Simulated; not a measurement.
# Ba3Zr2S7, a composed functional: a self-consistent calculation at fixed positions

Program: an electronic-structure code (development build), plane waves with its own PAW datasets. The cell is disordered. It was generated, and needn't be a real material.

## Input

Lengths are in Å, energies in eV and positions fractional. Keys for the starting density, mixing and convergence are left out.

```yaml
crystal:
  lattice:
    - [6.375125, -0.533876, -0.55671]
    - [-0.528419, 6.874012, -0.625758]
    - [0.046601, -0.39576, 8.207359]
  atoms:
    - { symbol: Ba, position: [0.411957, 7.3e-05, 0.102069] }
    - { symbol: Ba, position: [0.489084, 0.60897, 0.572747] }
    - { symbol: Ba, position: [0.991113, 0.764715, 0.359211] }
    - { symbol: Zr, position: [0.956266, 0.242877, 0.181951] }
    - { symbol: Zr, position: [0.305289, 0.445359, 0.944446] }
    - { symbol: S, position: [0.924472, 0.37205, 0.530986] }
    - { symbol: S, position: [0.943248, 0.594454, 0.794255] }
    - { symbol: S, position: [0.706271, 0.273857, 0.850893] }
    - { symbol: S, position: [0.393284, 0.149745, 0.608786] }
    - { symbol: S, position: [0.721817, 0.694829, 0.009844] }
    - { symbol: S, position: [0.173604, 0.895367, 0.737852] }
    - { symbol: S, position: [0.749946, 0.047548, 0.594302] }
kpoints:
  mp_grid: { grid: [3, 3, 3], shift: [0.5, 0.5, 0.0] }
magnetization:
  spin_polarized: false
scf:
  occupations: { method: fermi_dirac, width: 0.0422 }
  lower_state_search: "off"
hamiltonian:
  pseudopotentials: { kind: paw }
  xc: { exchange: r2scan, correlation: pbesol }
basis:
  ecutwfc: 500
```

## Result

- Free energy: -32688.5413 eV per cell, -2724.0451 eV per atom (its zero depends on the PAW datasets)
- Energy extrapolated to zero smearing: -32688.5061 eV per cell
- Valence electrons: 96
- k-points at the start of the run: 14
- Spin: not polarised

Electrons near each atom are the smooth valence density's integral over a sphere (radii in Å: Ba 1.40, Zr 1.40, S 1.32). The spheres may overlap, only waves up to 11 Å⁻¹ are summed, and the values aren't ionic charges.

| Atom | Electrons |
|---|---|
| Ba 1 | 7.37 |
| Ba 2 | 7.33 |
| Ba 3 | 7.38 |
| Zr 4 | 9.75 |
| Zr 5 | 9.69 |
| S 6 | 5.26 |
| S 7 | 5.20 |
| S 8 | 5.20 |
| S 9 | 5.17 |
| S 10 | 5.24 |
| S 11 | 5.21 |
| S 12 | 5.18 |

Long-wave Fourier components of the smooth valence density, as its integral over the cell times exp(-iG·r), in electrons:

| h k l | d, Å | Re | Im |
|---|---|---|---|
| 0 0 1 | 8.097 | 4.09 | 8.26 |
| 0 1 0 | 6.764 | -4.85 | -4.56 |
| 1 0 0 | 6.317 | 5.24 | 0.68 |
| 0 1 -1 | 5.630 | -2.69 | 1.63 |
| 1 0 -1 | 5.241 | -5.45 | 4.62 |
| 1 -1 0 | 5.046 | -4.55 | 0.82 |
| 0 1 1 | 4.841 | -5.98 | -10.9 |
| 1 0 1 | 4.755 | -2.21 | -14.4 |
| 1 -1 1 | 4.349 | 8.06 | 3.17 |
| 1 1 0 | 4.281 | -1.27 | -1.35 |
| 1 -1 -1 | 4.219 | -3.86 | 3.48 |
| 1 1 -1 | 4.071 | 1.46 | -3.90 |
| 0 0 2 | 4.048 | 6.24 | -9.36 |
| 0 1 -2 | 3.733 | -0.70 | 12.8 |

This state isn't known to be the ground state.
